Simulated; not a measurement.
# Hg24Co8, PBE: a self-consistent calculation at fixed positions

Program: an electronic-structure code (development build), plane waves with its own PAW datasets. The cell is a slab in vacuum. It was generated, and needn't be a real material.

## Input

Lengths are in Å, energies in eV and positions fractional. Keys for the starting density, mixing and convergence are left out.

```yaml
crystal:
  lattice:
    - [7.372803, 0.0, 0.0]
    - [-2.299243, 7.1347, 0.0]
    - [0.0, 0.0, 28.67873154]
  atoms:
    - { symbol: Hg, position: [0.467059, 0.845168, 0.40597208] }
    - { symbol: Hg, position: [0.991213, 0.312299, 0.62930058] }
    - { symbol: Hg, position: [0.606609, 0.681602, 0.4822598] }
    - { symbol: Hg, position: [0.129037, 0.169243, 0.70361311] }
    - { symbol: Hg, position: [0.304413, 0.371719, 0.49113585] }
    - { symbol: Hg, position: [0.835423, 0.832505, 0.69684863] }
    - { symbol: Hg, position: [0.120572, 0.504335, 0.42647326] }
    - { symbol: Hg, position: [0.628233, 0.019655, 0.62300155] }
    - { symbol: Hg, position: [0.417699, 0.281384, 0.37991881] }
    - { symbol: Hg, position: [0.880696, 0.75855, 0.58788589] }
    - { symbol: Hg, position: [0.70499, 0.589689, 0.38528377] }
    - { symbol: Hg, position: [0.252822, 0.058871, 0.60354228] }
    - { symbol: Hg, position: [0.866757, 0.4537, 0.3108745] }
    - { symbol: Hg, position: [0.418105, 0.93671, 0.52682955] }
    - { symbol: Hg, position: [0.545806, 0.114791, 0.29638689] }
    - { symbol: Hg, position: [0.052377, 0.646225, 0.53027642] }
    - { symbol: Hg, position: [0.068937, 0.962641, 0.46025839] }
    - { symbol: Hg, position: [0.513176, 0.442406, 0.66451536] }
    - { symbol: Hg, position: [0.419039, 0.625573, 0.31034165] }
    - { symbol: Hg, position: [0.87424, 0.063556, 0.53048496] }
    - { symbol: Hg, position: [0.759698, 0.252147, 0.44969975] }
    - { symbol: Hg, position: [0.251108, 0.734657, 0.65517783] }
    - { symbol: Hg, position: [0.878723, 0.116551, 0.38374707] }
    - { symbol: Hg, position: [0.389619, 0.593189, 0.5906778] }
    - { symbol: Co, position: [0.356991, 0.106369, 0.44230013] }
    - { symbol: Co, position: [0.888816, 0.573554, 0.66519807] }
    - { symbol: Co, position: [0.895977, 0.616216, 0.44538225] }
    - { symbol: Co, position: [0.408244, 0.092293, 0.67528096] }
    - { symbol: Co, position: [0.629037, 0.828203, 0.34368749] }
    - { symbol: Co, position: [0.175535, 0.334372, 0.56903638] }
    - { symbol: Co, position: [0.106749, 0.337961, 0.33924947] }
    - { symbol: Co, position: [0.642912, 0.838218, 0.55988518] }
kpoints:
  mp_grid: { grid: [3, 3, 1], shift: [0.5, 0.0, 0.0] }
magnetization:
  spin_polarized: false
scf:
  occupations: { method: cold, width: 0.2452 }
  lower_state_search: "off"
hamiltonian:
  pseudopotentials: { kind: paw }
  xc: pbe
efield:
  axis: 3
  dipole_correction: true
basis:
  ecutwfc: 420
```

## Result

- Free energy: -372496.8777 eV per cell, -11640.5274 eV per atom (its zero depends on the PAW datasets)
- Energy extrapolated to zero smearing: -372497.0724 eV per cell
- Valence electrons: 616
- k-points at the start of the run: 5
- Spin: not polarised

Electrons near each atom are the smooth valence density's integral over a sphere (radii in Å: Hg 1.40, Co 1.39). The spheres may overlap, only waves up to 11 Å⁻¹ are summed, and the values aren't ionic charges.

| Atom | Electrons |
|---|---|
| Hg 1 | 18.86 |
| Hg 2 | 18.88 |
| Hg 3 | 18.75 |
| Hg 4 | 18.65 |
| Hg 5 | 18.76 |
| Hg 6 | 18.65 |
| Hg 7 | 18.89 |
| Hg 8 | 18.83 |
| Hg 9 | 18.84 |
| Hg 10 | 19.04 |
| Hg 11 | 18.99 |
| Hg 12 | 18.81 |
| Hg 13 | 18.63 |
| Hg 14 | 18.78 |
| Hg 15 | 18.51 |
| Hg 16 | 18.76 |
| Hg 17 | 18.92 |
| Hg 18 | 18.64 |
| Hg 19 | 18.91 |
| Hg 20 | 18.88 |
| Hg 21 | 18.75 |
| Hg 22 | 18.76 |
| Hg 23 | 18.84 |
| Hg 24 | 19.06 |
| Co 25 | 17.38 |
| Co 26 | 16.69 |
| Co 27 | 17.44 |
| Co 28 | 16.85 |
| Co 29 | 17.68 |
| Co 30 | 17.42 |
| Co 31 | 16.62 |
| Co 32 | 18.20 |

Long-wave Fourier components of the smooth valence density, as its integral over the cell times exp(-iG·r), in electrons:

| h k l | d, Å | Re | Im |
|---|---|---|---|
| 0 0 1 | 28.679 | -444 | 16.3 |
| 0 0 2 | 14.339 | 96.8 | -15.3 |
| 0 0 3 | 9.560 | 117 | -4.25 |
| 0 0 4 | 7.170 | -90.0 | 26.3 |
| 0 1 0 | 7.135 | 1.99 | 8.40 |
| 1 0 0 | 7.017 | -13.5 | -1.49 |
| 0 1 1 | 6.924 | -24.0 | 16.7 |
| 0 1 -1 | 6.924 | 14.4 | -48.6 |
| 1 0 1 | 6.816 | 35.6 | 40.5 |
| 1 0 -1 | 6.816 | -28.7 | -28.2 |
| 0 1 2 | 6.388 | 40.9 | -4.54 |
| 0 1 -2 | 6.388 | -13.8 | 58.6 |
| 1 0 2 | 6.303 | -20.1 | -37.5 |
| 1 0 -2 | 6.303 | 53.0 | 9.23 |

This state isn't known to be the ground state.
